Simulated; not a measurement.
# Zn2W2O8, a composed functional: a self-consistent calculation at fixed positions

Program: an electronic-structure code (development build), plane waves with its own PAW datasets. The cell is strained, with displaced atoms. It was generated, and needn't be a real material.

## Input

Lengths are in Å, energies in eV and positions fractional. Keys for the starting density, mixing and convergence are left out.

```yaml
crystal:
  lattice:
    - [4.61816026, -0.03757012, -0.03335828]
    - [-0.04579401, 5.65422883, 0.06641837]
    - [-0.08854058, 0.05763888, 4.95285117]
  atoms:
    - { symbol: Zn, position: [0.509251, 0.68655981, 0.24499996] }
    - { symbol: Zn, position: [0.49041625, 0.32401061, 0.74010047] }
    - { symbol: W, position: [0.99983436, 0.17269867, 0.248547], spin: 1.0 }
    - { symbol: W, position: [0.99638948, 0.83732192, 0.74260415], spin: 1.0 }
    - { symbol: O, position: [0.23394745, 0.35265962, 0.38398899] }
    - { symbol: O, position: [0.75357912, 0.35501833, 0.11427131] }
    - { symbol: O, position: [0.75740352, 0.63992552, 0.61273898] }
    - { symbol: O, position: [0.24454656, 0.64234354, 0.89082968] }
    - { symbol: O, position: [0.19725236, 0.89459378, 0.47601335] }
    - { symbol: O, position: [0.79718127, 0.88612681, 0.01567266] }
    - { symbol: O, position: [0.80783187, 0.10366873, 0.52003858] }
    - { symbol: O, position: [0.19713954, 0.1074457, 0.96874831] }
kpoints:
  mp_grid: { grid: [4, 3, 4], shift: [0.0, 0.0, 0.5] }
magnetization:
  spin_polarized: true
scf:
  occupations: { method: fermi_dirac, width: 0.0296 }
hamiltonian:
  pseudopotentials: { kind: paw }
  xc: { exchange: { rpw86: 0.11, b88: 0.89 }, correlation: pbe }
basis:
  ecutwfc: 420
```

## Result

- Free energy: -32061.3096 eV per cell, -2671.7758 eV per atom (its zero depends on the PAW datasets)
- Energy extrapolated to zero smearing: -32061.3096 eV per cell
- Valence electrons: 100
- k-points at the start of the run: 24
- Spin: collinear, with every site's spin moment under 0.01 μB

Electrons near each atom are the smooth valence density's integral over a sphere (radii in Å: Zn 1.40, W 1.40, O 0.95). The spheres may overlap, only waves up to 11 Å⁻¹ are summed, and the values aren't ionic charges.

| Atom | Electrons |
|---|---|
| Zn 1 | 11.13 |
| Zn 2 | 11.09 |
| W 3 | 15.90 |
| W 4 | 15.63 |
| O 5 | 6.03 |
| O 6 | 5.95 |
| O 7 | 5.93 |
| O 8 | 5.86 |
| O 9 | 6.07 |
| O 10 | 6.03 |
| O 11 | 6.08 |
| O 12 | 5.98 |

Long-wave Fourier components of the smooth valence density, as its integral over the cell times exp(-iG·r), in electrons:

| h k l | d, Å | Re | Im |
|---|---|---|---|
| 0 1 0 | 5.652 | 5.79 | -0.02 |
| 0 0 1 | 4.951 | -0.54 | 0.17 |
| 1 0 0 | 4.616 | 8.40 | 0.23 |
| 0 1 1 | 3.768 | -7.50 | 0.80 |
| 0 1 -1 | 3.682 | 6.58 | 0.47 |
| 1 -1 0 | 3.603 | 21.8 | 0.77 |
| 1 1 0 | 3.548 | 18.7 | -0.93 |
| 1 0 -1 | 3.419 | -1.56 | 0.01 |
| 1 0 1 | 3.335 | 0.22 | -0.01 |
| 1 -1 -1 | 2.962 | -27.4 | -0.45 |
| 1 1 -1 | 2.890 | 26.9 | -1.19 |
| 1 1 1 | 2.878 | -27.3 | 0.02 |
| 1 -1 1 | 2.867 | 25.7 | 2.51 |
| 0 2 0 | 2.826 | -17.8 | 1.07 |

This state isn't known to be the ground state.
